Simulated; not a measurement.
# Se4GeHgCu2, LDA +U with spin-orbit coupling: a self-consistent calculation at fixed positions

Program: an electronic-structure code (development build), plane waves with its own PAW datasets. The cell is a known structure type with other elements put in, then strained and with its atoms displaced. It was generated, and needn't be a real material.

## Input

Lengths are in Å, energies in eV and positions fractional. Keys for the starting density, mixing and convergence are left out.

```yaml
crystal:
  lattice:
    - [0.047995, 5.880945, -0.02307]
    - [5.903765, 0.047995, 0.009815]
    - [2.966452, 2.986631, -5.641192]
  atoms:
    - { symbol: Se, position: [0.396858, 0.395391, 0.752717] }
    - { symbol: Se, position: [0.597809, 0.164057, 0.253965] }
    - { symbol: Se, position: [0.862946, 0.844283, 0.742513] }
    - { symbol: Se, position: [0.13149, 0.591163, 0.307612] }
    - { symbol: Ge, position: [0.499713, 0.484496, 0.022893] }
    - { symbol: Hg, position: [0.984456, 0.016023, 0.978484] }
    - { symbol: Cu, position: [0.763939, 0.287097, 0.471302], spin: 1, spin_axis: [0.42145, 0.42432, -0.80146] }
    - { symbol: Cu, position: [0.237121, 0.730093, 0.526174], spin: 1, spin_axis: [0.42145, 0.42432, -0.80146] }
kpoints:
  mp_grid: { grid: [4, 4, 3], shift: [0.5, 0.0, 0.5] }
magnetization:
  noncollinear: true
  spin_orbit: true
scf:
  occupations: { method: fermi_dirac }
hamiltonian:
  pseudopotentials: { kind: paw_fr }
  xc: lda
  hubbard:
    sites: [{ species: Cu, l: d, u: 5.61, j: 0.79 }]
    projectors: all-electron-ortho-atomic
basis:
  ecutwfc: 420
```

## Result

- Free energy: -52423.0916 eV per cell, -6552.8864 eV per atom (its zero depends on the PAW datasets)
- Energy extrapolated to zero smearing: -52423.0880 eV per cell
- Valence electrons: 136
- k-points at the start of the run: 48
- Spin: spinor wavefunctions, with every site's spin moment under 0.01 μB

Electrons near each atom are the smooth valence density's integral over a sphere (radii in Å: Se 1.40, Ge 1.40, Hg 1.40, Cu 1.40). The spheres may overlap, only waves up to 11 Å⁻¹ are summed, and the values aren't ionic charges.

| Atom | Electrons |
|---|---|
| Se 1 | 15.02 |
| Se 2 | 15.18 |
| Se 3 | 15.01 |
| Se 4 | 15.04 |
| Ge 5 | 13.14 |
| Hg 6 | 18.53 |
| Cu 7 | 18.51 |
| Cu 8 | 18.65 |

Eigenvalues of the Hubbard occupation matrices (spin and orbital together):

- Cu 7 3d: 0.98 0.98 0.99 0.99 0.99 0.99 0.99 0.99 0.99 0.99
- Cu 8 3d: 0.98 0.98 0.99 0.99 0.99 0.99 0.99 0.99 0.99 0.99

Long-wave Fourier components of the smooth valence density, as its integral over the cell times exp(-iG·r), in electrons:

| h k l | d, Å | Re | Im |
|---|---|---|---|
| 0 0 1 | 5.634 | -11.0 | 1.19 |
| 0 1 0 | 5.237 | -9.09 | -3.87 |
| 1 0 1 | 5.230 | 0.21 | 8.85 |
| 0 1 1 | 5.222 | 0.62 | -1.36 |
| 1 0 0 | 5.196 | 3.73 | 1.52 |
| 1 1 1 | 4.200 | -5.44 | -0.97 |
| 1 -1 0 | 4.133 | -5.16 | -3.29 |
| 1 1 2 | 3.373 | 46.8 | -43.1 |
| 1 1 0 | 3.362 | 52.1 | 44.7 |
| 1 -1 1 | 3.345 | 55.4 | 47.0 |
| 1 -1 -1 | 3.320 | 58.3 | -42.2 |
| 1 0 2 | 3.177 | 6.37 | 9.00 |
| 0 1 -1 | 3.174 | 22.6 | -8.94 |
| 0 1 2 | 3.164 | 9.57 | -0.36 |

This state isn't known to be the ground state.
